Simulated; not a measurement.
# Ir2B4, PBEsol: a self-consistent calculation at fixed positions

Program: an electronic-structure code (development build), plane waves with its own PAW datasets. The cell is a known structure type with other elements put in, then strained and with its atoms displaced. It was generated, and needn't be a real material.

## Input

Lengths are in Å, energies in eV and positions fractional. Keys for the starting density, mixing and convergence are left out.

```yaml
crystal:
  lattice:
    - [4.388349, 0.032101, -0.010045]
    - [0.032101, 4.431166, 0.079108]
    - [-0.007043, 0.055464, 3.0561]
  atoms:
    - { symbol: Ir, position: [0.999622, 0.001741, 0.00372] }
    - { symbol: Ir, position: [0.503561, 0.493036, 0.475489] }
    - { symbol: B, position: [0.310712, 0.31015, 0.003217] }
    - { symbol: B, position: [0.205501, 0.808728, 0.509998] }
    - { symbol: B, position: [0.681223, 0.700691, 0.002668] }
    - { symbol: B, position: [0.801943, 0.192824, 0.471809] }
kpoints:
  mp_grid: { grid: [4, 4, 6], shift: [0.5, 0.5, 0.5] }
magnetization:
  spin_polarized: false
scf:
  occupations: { method: fermi_dirac }
  lower_state_search: "off"
hamiltonian:
  pseudopotentials: { kind: paw }
  xc: pbesol
basis:
  ecutwfc: 420
```

## Result

- Free energy: -24200.3128 eV per cell, -4033.3855 eV per atom (its zero depends on the PAW datasets)
- Energy extrapolated to zero smearing: -24200.2740 eV per cell
- Valence electrons: 46
- k-points at the start of the run: 48
- Spin: not polarised

Electrons near each atom are the smooth valence density's integral over a sphere (radii in Å: Ir 1.40, B 1.15). The spheres may overlap, only waves up to 11 Å⁻¹ are summed, and the values aren't ionic charges.

| Atom | Electrons |
|---|---|
| Ir 1 | 17.34 |
| Ir 2 | 17.53 |
| B 3 | 3.56 |
| B 4 | 3.49 |
| B 5 | 3.52 |
| B 6 | 3.69 |

Long-wave Fourier components of the smooth valence density, as its integral over the cell times exp(-iG·r), in electrons:

| h k l | d, Å | Re | Im |
|---|---|---|---|
| 0 1 0 | 4.429 | 0.09 | -0.69 |
| 1 0 0 | 4.388 | -0.39 | 0.27 |
| 1 1 0 | 3.140 | 21.5 | 0.08 |
| 1 -1 0 | 3.094 | 21.1 | -0.33 |
| 0 0 1 | 3.055 | 0.13 | -2.08 |
| 0 1 1 | 2.558 | 15.0 | 1.37 |
| 1 0 -1 | 2.513 | 14.7 | -1.24 |
| 1 0 1 | 2.501 | 15.1 | 0.89 |
| 0 1 -1 | 2.473 | 14.9 | -0.77 |
| 0 2 0 | 2.214 | 11.3 | 0.51 |
| 1 1 1 | 2.214 | -2.23 | -1.44 |
| 1 -1 -1 | 2.206 | 2.44 | 1.79 |
| 2 0 0 | 2.194 | 11.2 | -0.25 |
| 1 1 -1 | 2.166 | -2.13 | 1.10 |

This state isn't known to be the ground state.
